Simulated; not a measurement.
# Pd5Sr, a composed functional: a self-consistent calculation at fixed positions

Program: an electronic-structure code (development build), plane waves with its own PAW datasets. The cell matches entry 1538074 of the Crystallography Open Database, at 1.039 times its volume per atom.

## Input

Lengths are in Å, energies in eV and positions fractional. Keys for the starting density, mixing and convergence are left out.

```yaml
crystal:
  lattice:
    - [5.45280791, 0.0, 0.0]
    - [-2.72640395, 4.72226536, 0.0]
    - [0.0, 0.0, 4.4489564]
  atoms:
    - { symbol: Pd, position: [0.3333, 0.6667, 0.0] }
    - { symbol: Pd, position: [0.6666, 0.3333, 0.0] }
    - { symbol: Pd, position: [0.5, 0.0, 0.5] }
    - { symbol: Pd, position: [0.5, 0.5, 0.5] }
    - { symbol: Pd, position: [0.0, 0.5, 0.5] }
    - { symbol: Sr, position: [0.0, 0.0, 0.0] }
kpoints:
  mp_grid: { grid: [4, 4, 4], shift: [0.0, 0.0, 0.5] }
magnetization:
  spin_polarized: false
scf:
  occupations: { method: fermi_dirac, width: 0.023 }
  lower_state_search: "off"
hamiltonian:
  pseudopotentials: { kind: paw }
  xc: { exchange: pbe, correlation: lda }
basis:
  ecutwfc: 420
```

## Result

- Free energy: -38712.9655 eV per cell, -6452.1609 eV per atom (its zero depends on the PAW datasets)
- Energy extrapolated to zero smearing: -38712.9551 eV per cell
- Valence electrons: 100
- k-points at the start of the run: 14
- Spin: not polarised

Electrons near each atom are the smooth valence density's integral over a sphere (radii in Å: Pd 1.40, Sr 1.40). The spheres may overlap, only waves up to 11 Å⁻¹ are summed, and the values aren't ionic charges.

| Atom | Electrons |
|---|---|
| Pd 1 | 17.32 |
| Pd 2 | 17.32 |
| Pd 3 | 17.35 |
| Pd 4 | 17.34 |
| Pd 5 | 17.34 |
| Sr 6 | 8.06 |

Long-wave Fourier components of the smooth valence density, as its integral over the cell times exp(-iG·r), in electrons:

| h k l | d, Å | Re | Im |
|---|---|---|---|
| 1 0 0 | 4.722 | -23.1 | 0.00 |
| 1 -1 0 | 4.722 | -23.1 | 0.00 |
| 0 1 0 | 4.722 | -23.1 | 0.00 |
| 0 0 1 | 4.449 | -7.92 | 0.00 |
| 1 -1 1 | 3.238 | 5.02 | 0.00 |
| 1 -1 -1 | 3.238 | 5.02 | 0.00 |
| 1 0 1 | 3.238 | 5.02 | 0.00 |
| 1 0 -1 | 3.238 | 5.02 | 0.00 |
| 0 1 1 | 3.238 | 5.02 | 0.00 |
| 0 1 -1 | 3.238 | 5.02 | 0.00 |
| 2 -1 0 | 2.726 | 14.7 | 0.01 |
| 1 1 0 | 2.726 | 14.7 | 0.01 |
| 1 -2 0 | 2.726 | 14.7 | 0.01 |
| 2 0 0 | 2.361 | 21.8 | -0.01 |

This state isn't known to be the ground state.
